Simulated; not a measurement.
# Fe10Ni10, a composed functional: a self-consistent calculation at fixed positions

Program: an electronic-structure code (development build), plane waves with its own PAW datasets. The cell is a slab in vacuum. It was generated, and needn't be a real material.

## Input

Lengths are in Å, energies in eV and positions fractional. Keys for the starting density, mixing and convergence are left out.

```yaml
crystal:
  lattice:
    - [3.569542, 0.0, 0.0]
    - [1.782396, -4.000706, 0.0]
    - [0.0, 0.0, 25.851282]
  atoms:
    - { symbol: Fe, position: [0.244177, 0.127306, 0.039887] }
    - { symbol: Fe, position: [0.726888, 0.283772, 0.107344] }
    - { symbol: Fe, position: [0.040021, 0.554306, 0.173144] }
    - { symbol: Fe, position: [0.537638, 0.713196, 0.242963] }
    - { symbol: Fe, position: [0.918152, 0.960827, 0.293629] }
    - { symbol: Fe, position: [0.285641, 0.175668, 0.35666] }
    - { symbol: Fe, position: [0.764938, 0.355079, 0.409684] }
    - { symbol: Fe, position: [0.12598, 0.557579, 0.479291] }
    - { symbol: Fe, position: [0.564743, 0.745191, 0.543317] }
    - { symbol: Fe, position: [0.908806, 0.943797, 0.602597] }
    - { symbol: Ni, position: [0.577399, 0.614344, 0.008327] }
    - { symbol: Ni, position: [0.991355, 0.720044, 0.082916] }
    - { symbol: Ni, position: [0.407948, 0.979599, 0.137891] }
    - { symbol: Ni, position: [0.772247, 0.196833, 0.196138] }
    - { symbol: Ni, position: [0.162818, 0.356759, 0.259288] }
    - { symbol: Ni, position: [0.597222, 0.552572, 0.325635] }
    - { symbol: Ni, position: [0.958967, 0.76494, 0.380575] }
    - { symbol: Ni, position: [0.411009, 0.905265, 0.446313] }
    - { symbol: Ni, position: [0.798706, 0.161844, 0.518094] }
    - { symbol: Ni, position: [0.23315, 0.360855, 0.572252] }
kpoints:
  mp_grid: { grid: [6, 5, 1], shift: [0.0, 0.5, 0.0] }
magnetization:
  spin_polarized: false
scf:
  occupations: { method: fermi_dirac }
  lower_state_search: "off"
hamiltonian:
  pseudopotentials: { kind: paw }
  xc:
    exchange: { pbe: { weight: 1.0, kappa: 0.872, mu: 0.1767 } }
    correlation: pbe
basis:
  ecutwfc: 420
```

## Result

- Free energy: -102868.3163 eV per cell, -5143.4158 eV per atom (its zero depends on the PAW datasets)
- Energy extrapolated to zero smearing: -102867.4105 eV per cell
- Valence electrons: 340
- k-points at the start of the run: 16
- Spin: not polarised

Electrons near each atom are the smooth valence density's integral over a sphere (radii in Å: Fe 1.40, Ni 1.38). The spheres may overlap, only waves up to 11 Å⁻¹ are summed, and the values aren't ionic charges.

| Atom | Electrons |
|---|---|
| Fe 1 | 15.57 |
| Fe 2 | 15.99 |
| Fe 3 | 15.99 |
| Fe 4 | 16.11 |
| Fe 5 | 15.98 |
| Fe 6 | 16.10 |
| Fe 7 | 16.03 |
| Fe 8 | 15.80 |
| Fe 9 | 15.92 |
| Fe 10 | 15.46 |
| Ni 11 | 17.30 |
| Ni 12 | 17.78 |
| Ni 13 | 17.96 |
| Ni 14 | 18.01 |
| Ni 15 | 18.11 |
| Ni 16 | 18.17 |
| Ni 17 | 18.07 |
| Ni 18 | 17.81 |
| Ni 19 | 17.87 |
| Ni 20 | 17.78 |

Long-wave Fourier components of the smooth valence density, as its integral over the cell times exp(-iG·r), in electrons:

| h k l | d, Å | Re | Im |
|---|---|---|---|
| 0 0 1 | 25.851 | -57.7 | -151 |
| 0 0 2 | 12.926 | 40.4 | -37.0 |
| 0 0 3 | 8.617 | -15.3 | -4.50 |
| 0 0 4 | 6.463 | -0.02 | -45.5 |
| 0 0 5 | 5.170 | 13.4 | 12.6 |
| 0 0 6 | 4.309 | -10.7 | -18.0 |
| 0 1 0 | 4.001 | -4.67 | 2.94 |
| 0 1 1 | 3.954 | -6.91 | 9.08 |
| 0 1 -1 | 3.954 | -1.31 | -9.17 |
| 0 1 2 | 3.822 | -7.97 | -1.09 |
| 0 1 -2 | 3.822 | 15.0 | 24.1 |
| 0 0 7 | 3.693 | 19.2 | 0.04 |
| 0 1 3 | 3.629 | 4.60 | 5.43 |
| 0 1 -3 | 3.629 | -16.4 | 22.9 |

This state isn't known to be the ground state.
